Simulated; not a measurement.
# Ge2Ag2La2, PBE: a self-consistent calculation at fixed positions

Program: an electronic-structure code (development build), plane waves with its own PAW datasets. The cell is strained, with displaced atoms. It was generated, and needn't be a real material.

## Input

Lengths are in Å, energies in eV and positions fractional. Keys for the starting density, mixing and convergence are left out.

```yaml
crystal:
  lattice:
    - [2.273391, 3.948166, 0.000443]
    - [-2.268697, 3.945456, 0.001822]
    - [-0.002388, 0.002266, 7.900609]
  atoms:
    - { symbol: Ge, position: [0.34108, 0.371945, 0.462892] }
    - { symbol: Ge, position: [0.68031, 0.627638, 0.93041] }
    - { symbol: Ag, position: [0.343856, 0.337552, 0.988518] }
    - { symbol: Ag, position: [0.708124, 0.650476, 0.522866] }
    - { symbol: La, position: [0.986373, 0.998262, 0.234317] }
    - { symbol: La, position: [0.924673, 0.996799, 0.751512] }
kpoints:
  mp_grid: { grid: [5, 5, 3], shift: [0.0, 0.5, 0.0] }
magnetization:
  spin_polarized: false
scf:
  occupations: { method: fermi_dirac }
  lower_state_search: "off"
hamiltonian:
  pseudopotentials: { kind: paw }
  xc: pbe
basis:
  ecutwfc: 420
```

## Result

- Free energy: -36274.2382 eV per cell, -6045.7064 eV per atom (its zero depends on the PAW datasets)
- Energy extrapolated to zero smearing: -36274.2224 eV per cell
- Valence electrons: 88
- k-points at the start of the run: 38
- Spin: not polarised

Electrons near each atom are the smooth valence density's integral over a sphere (radii in Å: Ge 1.40, Ag 1.40, La 1.40). The spheres may overlap, only waves up to 11 Å⁻¹ are summed, and the values aren't ionic charges.

| Atom | Electrons |
|---|---|
| Ge 1 | 12.98 |
| Ge 2 | 13.09 |
| Ag 3 | 18.24 |
| Ag 4 | 18.22 |
| La 5 | 8.16 |
| La 6 | 8.31 |

Long-wave Fourier components of the smooth valence density, as the integral over the cell of the density times exp(-iG·r), in electrons:

| h k l | d, Å | Re | Im |
|---|---|---|---|
| 0 0 1 | 7.901 | 0.23 | 6.44 |
| 0 0 2 | 3.950 | 34.3 | 10.5 |
| 1 1 0 | 3.947 | -11.1 | 5.81 |
| 1 0 0 | 3.939 | -11.9 | 5.94 |
| 0 1 0 | 3.935 | -20.2 | -0.47 |
| 1 1 1 | 3.532 | 7.77 | 1.24 |
| 1 1 -1 | 3.530 | -2.93 | 7.80 |
| 1 0 -1 | 3.525 | 7.07 | -5.46 |
| 1 0 1 | 3.525 | -11.3 | -9.65 |
| 0 1 1 | 3.523 | -4.01 | -11.9 |
| 0 1 -1 | 3.521 | 7.67 | -5.78 |
| 1 1 2 | 2.793 | -24.2 | -0.34 |
| 1 1 -2 | 2.791 | -21.0 | 5.10 |
| 1 0 -2 | 2.790 | -24.8 | 3.81 |

This state isn't known to be the ground state.
